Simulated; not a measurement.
# FCu3, HSE06: a self-consistent calculation at fixed positions

Program: an electronic-structure code (development build), plane waves with its own PAW datasets. The cell is a known structure type with other elements put in, at an estimated volume. It was generated, and needn't be a real material.

## Input

Lengths are in Å, energies in eV and positions fractional. Keys for the starting density, mixing and convergence are left out.

```yaml
crystal:
  lattice:
    - [3.82462605, 0.0, 0.0]
    - [0.0, 3.82462605, 0.0]
    - [0.0, 0.0, 3.82462605]
  atoms:
    - { symbol: F, position: [0.0, 0.0, 0.0] }
    - { symbol: Cu, position: [0.5, 0.0, 0.0], spin: 1.0 }
    - { symbol: Cu, position: [0.0, 0.5, 0.0], spin: 1.0 }
    - { symbol: Cu, position: [0.0, 0.0, 0.5], spin: 1.0 }
kpoints:
  mp_grid: { grid: [3, 3, 3], shift: [0, 0, 0] }
magnetization:
  spin_polarized: true
scf:
  occupations: { method: methfessel_paxton, width: 0.063 }
hamiltonian:
  pseudopotentials: { kind: paw }
  xc: hse06
basis:
  ecutwfc: 420
```

## Result

The hybrid ran on the mesh above. Its free energy and density were then corrected to a 5×5×5 mesh, by adding the change that a PBE run showed between the two meshes.

- Free energy: -20675.2409 eV per cell, -5168.8102 eV per atom (its zero depends on the PAW datasets)
- Valence electrons: 64
- k-points at the start of the run: 4
- Spin: collinear, with every site's spin moment under 0.01 μB

Electrons near each atom are the smooth valence density's integral over a sphere (radii in Å: F 0.96, Cu 1.40). The spheres may overlap, only waves up to 11 Å⁻¹ are summed, and the values aren't ionic charges.

| Atom | Electrons |
|---|---|
| F 1 | 6.93 |
| Cu 2 | 18.89 |
| Cu 3 | 18.89 |
| Cu 4 | 18.89 |

Long-wave Fourier components of the smooth valence density, as its integral over the cell times exp(-iG·r), in electrons:

| h k l | d, Å | Re | Im |
|---|---|---|---|
| 0 0 1 | 3.825 | 21.8 | 0.00 |
| 0 1 0 | 3.825 | 21.8 | 0.00 |
| 1 0 0 | 3.825 | 21.8 | 0.00 |
| 0 1 1 | 2.704 | -8.87 | 0.00 |
| 0 1 -1 | 2.704 | -8.87 | 0.00 |
| 1 0 1 | 2.704 | -8.87 | 0.00 |
| 1 0 -1 | 2.704 | -8.87 | 0.00 |
| 1 1 0 | 2.704 | -8.87 | 0.00 |
| 1 -1 0 | 2.704 | -8.87 | 0.00 |
| 1 1 1 | 2.208 | -32.7 | 0.00 |
| 1 1 -1 | 2.208 | -32.7 | 0.00 |
| 1 -1 1 | 2.208 | -32.7 | 0.00 |
| 1 -1 -1 | 2.208 | -32.7 | 0.00 |
| 0 0 2 | 1.912 | 37.2 | 0.00 |

This state isn't known to be the ground state.
